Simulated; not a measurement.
# Na4HgP2, PBE: a self-consistent calculation at fixed positions

Program: an electronic-structure code (development build), plane waves with its own PAW datasets. The cell is strained, with displaced atoms. It was generated, and needn't be a real material.

## Input

Lengths are in Å, energies in eV and positions fractional. Keys for the starting density, mixing and convergence are left out.

```yaml
crystal:
  lattice:
    - [5.167484, -0.071716, 0.158415]
    - [-2.64585, 4.542313, -0.154028]
    - [0.309722, -3.150633, 8.702658]
  atoms:
    - { symbol: Na, position: [0.233703, 0.426266, 0.630034] }
    - { symbol: Na, position: [0.783039, 0.584295, 0.376633] }
    - { symbol: Hg, position: [0.044663, 0.047599, 0.021199] }
    - { symbol: P, position: [0.105127, 0.194257, 0.283047] }
    - { symbol: P, position: [0.900253, 0.844253, 0.723546] }
    - { symbol: Na, position: [0.392195, 0.790906, 0.202091] }
    - { symbol: Na, position: [0.603602, 0.201388, 0.788536] }
kpoints:
  mp_grid: { grid: [4, 4, 2], shift: [0.5, 0.0, 0.5] }
magnetization:
  spin_polarized: false
scf:
  occupations: { method: fermi_dirac }
  lower_state_search: "off"
hamiltonian:
  pseudopotentials: { kind: paw }
  xc: pbe
basis:
  ecutwfc: 420
```

## Result

- Free energy: -21272.7379 eV per cell, -3038.9626 eV per atom (its zero depends on the PAW datasets)
- Energy extrapolated to zero smearing: -21272.7376 eV per cell
- Valence electrons: 66
- k-points at the start of the run: 16
- Spin: not polarised

Electrons near each atom are the smooth valence density's integral over a sphere (radii in Å: Na 1.40, Hg 1.40, P 1.39). The spheres may overlap, only waves up to 11 Å⁻¹ are summed, and the values aren't ionic charges.

| Atom | Electrons |
|---|---|
| Na 1 | 8.24 |
| Na 2 | 8.23 |
| Hg 3 | 18.72 |
| P 4 | 4.53 |
| P 5 | 4.29 |
| Na 6 | 8.23 |
| Na 7 | 8.24 |

Long-wave Fourier components of the smooth valence density, as its integral over the cell times exp(-iG·r), in electrons:

| h k l | d, Å | Re | Im |
|---|---|---|---|
| 0 0 1 | 8.637 | 9.51 | -2.01 |
| 0 1 -1 | 4.461 | 12.3 | -3.17 |
| 1 -1 0 | 4.408 | 14.6 | 0.94 |
| 1 0 0 | 4.390 | 10.9 | -4.75 |
| 1 -1 1 | 4.370 | 8.96 | -0.99 |
| 0 0 2 | 4.319 | -4.31 | -4.61 |
| 0 1 0 | 4.212 | 8.69 | -4.38 |
| 1 0 -1 | 4.143 | 11.5 | -1.95 |
| 0 1 -2 | 3.755 | 7.09 | 0.30 |
| 1 0 1 | 3.719 | 6.34 | -6.80 |
| 1 -1 -1 | 3.595 | 6.21 | 2.25 |
| 1 -1 2 | 3.534 | 35.8 | -3.92 |
| 0 1 1 | 3.346 | 35.1 | -5.06 |
| 1 0 -2 | 3.307 | 36.5 | -1.05 |

This state isn't known to be the ground state.
